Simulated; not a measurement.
# TeTh, LDA with spin-orbit coupling: a self-consistent calculation at fixed positions

Program: an electronic-structure code (development build), plane waves with its own PAW datasets. The cell is a known structure type with other elements put in, at an estimated volume. It was generated, and needn't be a real material.

## Input

Lengths are in Å, energies in eV and positions fractional. Keys for the starting density, mixing and convergence are left out.

```yaml
crystal:
  lattice:
    - [0.0, 3.121897, 3.121897]
    - [3.121897, 0.0, 3.121897]
    - [3.121897, 3.121897, 0.0]
  atoms:
    - { symbol: Te, position: [0.5, 0.5, 0.5] }
    - { symbol: Th, position: [0.0, 0.0, 0.0] }
kpoints:
  mp_grid: { grid: [5, 5, 5], shift: [0.0, 0.0, 0.0] }
magnetization:
  noncollinear: true
  spin_orbit: true
scf:
  occupations: { method: fermi_dirac }
hamiltonian:
  pseudopotentials: { kind: paw_fr }
  xc: lda
basis:
  ecutwfc: 420
```

## Result

- Free energy: -19774.1933 eV per cell, -9887.0967 eV per atom (its zero depends on the PAW datasets)
- Energy extrapolated to zero smearing: -19774.1582 eV per cell
- Valence electrons: 28
- k-points at the start of the run: 10
- Spin: spinor wavefunctions, with every site's spin moment under 0.01 μB

Electrons near each atom are the smooth valence density's integral over a sphere (radii in Å: Te 1.40, Th 1.40). The spheres may overlap, only waves up to 11 Å⁻¹ are summed, and the values aren't ionic charges.

| Atom | Electrons |
|---|---|
| Te 1 | 14.38 |
| Th 2 | 8.58 |

Long-wave Fourier components of the smooth valence density, as the integral over the cell of the density times exp(-iG·r), in electrons:

| h k l | d, Å | Re | Im |
|---|---|---|---|
| 1 1 1 | 3.605 | -5.60 | 0.00 |
| 0 0 1 | 3.605 | -5.60 | 0.00 |
| 0 1 0 | 3.605 | -5.60 | 0.00 |
| 1 0 0 | 3.605 | -5.60 | 0.00 |
| 0 1 1 | 3.122 | 13.8 | 0.00 |
| 1 0 1 | 3.122 | 13.8 | 0.00 |
| 1 1 0 | 3.122 | 13.8 | 0.00 |
| 0 1 -1 | 2.208 | 8.47 | 0.00 |
| 1 0 -1 | 2.208 | 8.47 | 0.00 |
| 1 1 2 | 2.208 | 8.47 | 0.00 |
| 1 2 1 | 2.208 | 8.47 | 0.00 |
| 1 -1 0 | 2.208 | 8.47 | 0.00 |
| 2 1 1 | 2.208 | 8.47 | 0.00 |
| 0 1 2 | 1.883 | -4.68 | 0.00 |

This state isn't known to be the ground state.
